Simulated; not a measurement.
# Mo4S4Te4Ru, r2SCAN: a self-consistent calculation at fixed positions

Program: an electronic-structure code (development build), plane waves with its own PAW datasets. The cell is a known structure type with other elements put in, at an estimated volume. It was generated, and needn't be a real material.

## Input

Lengths are in Å, energies in eV and positions fractional. Keys for the starting density, mixing and convergence are left out.

```yaml
crystal:
  lattice:
    - [0.0, 5.179601, 5.179601]
    - [5.179601, 0.0, 5.179601]
    - [5.179601, 5.179601, 0.0]
  atoms:
    - { symbol: Mo, position: [0.4025, 0.4025, 0.4025] }
    - { symbol: Mo, position: [0.7925, 0.4025, 0.4025] }
    - { symbol: Mo, position: [0.4025, 0.4025, 0.7925] }
    - { symbol: Mo, position: [0.4025, 0.7925, 0.4025] }
    - { symbol: S, position: [0.6338, 0.6338, 0.6338] }
    - { symbol: S, position: [0.0986, 0.6338, 0.6338] }
    - { symbol: S, position: [0.6338, 0.6338, 0.0986] }
    - { symbol: S, position: [0.6338, 0.0986, 0.6338] }
    - { symbol: Te, position: [0.1372, 0.1372, 0.1372] }
    - { symbol: Te, position: [0.5884, 0.1372, 0.1372] }
    - { symbol: Te, position: [0.1372, 0.1372, 0.5884] }
    - { symbol: Te, position: [0.1372, 0.5884, 0.1372] }
    - { symbol: Ru, position: [0.0, 0.0, 0.0] }
kpoints:
  mp_grid: { grid: [3, 3, 3], shift: [0.0, 0.0, 0.0] }
magnetization:
  spin_polarized: false
scf:
  occupations: { method: gaussian, width: 0.0275 }
  lower_state_search: "off"
hamiltonian:
  pseudopotentials: { kind: paw }
  xc: r2scan
basis:
  ecutwfc: 500
```

## Result

- Free energy: -57369.2584 eV per cell, -4413.0199 eV per atom (its zero depends on the PAW datasets)
- Energy extrapolated to zero smearing: -57369.2584 eV per cell
- Valence electrons: 160
- k-points at the start of the run: 4
- Spin: not polarised

Electrons near each atom are the smooth valence density's integral over a sphere (radii in Å: Mo 1.40, S 1.32, Te 1.40, Ru 1.40). The spheres may overlap, only waves up to 11 Å⁻¹ are summed, and the values aren't ionic charges.

| Atom | Electrons |
|---|---|
| Mo 1 | 12.77 |
| Mo 2 | 12.77 |
| Mo 3 | 12.77 |
| Mo 4 | 12.77 |
| S 5 | 5.38 |
| S 6 | 5.38 |
| S 7 | 5.38 |
| S 8 | 5.38 |
| Te 9 | 14.32 |
| Te 10 | 14.32 |
| Te 11 | 14.32 |
| Te 12 | 14.32 |
| Ru 13 | 15.50 |

Long-wave Fourier components of the smooth valence density, as its integral over the cell times exp(-iG·r), in electrons:

| h k l | d, Å | Re | Im |
|---|---|---|---|
| 0 0 1 | 5.981 | -2.75 | -24.8 |
| 0 1 0 | 5.981 | -2.75 | -24.8 |
| 1 0 0 | 5.981 | -2.75 | -24.8 |
| 1 1 1 | 5.981 | -2.75 | 24.8 |
| 0 1 1 | 5.180 | 18.6 | 0.00 |
| 1 0 1 | 5.180 | 18.6 | 0.00 |
| 1 1 0 | 5.180 | 18.6 | 0.00 |
| 0 1 -1 | 3.663 | 16.7 | 0.00 |
| 1 0 -1 | 3.663 | 16.7 | 0.00 |
| 1 1 2 | 3.663 | 16.7 | 0.00 |
| 1 2 1 | 3.663 | 16.7 | 0.00 |
| 1 -1 0 | 3.663 | 16.7 | 0.00 |
| 2 1 1 | 3.663 | 16.7 | 0.00 |
| 0 1 2 | 3.123 | 5.74 | -18.5 |

This state isn't known to be the ground state.
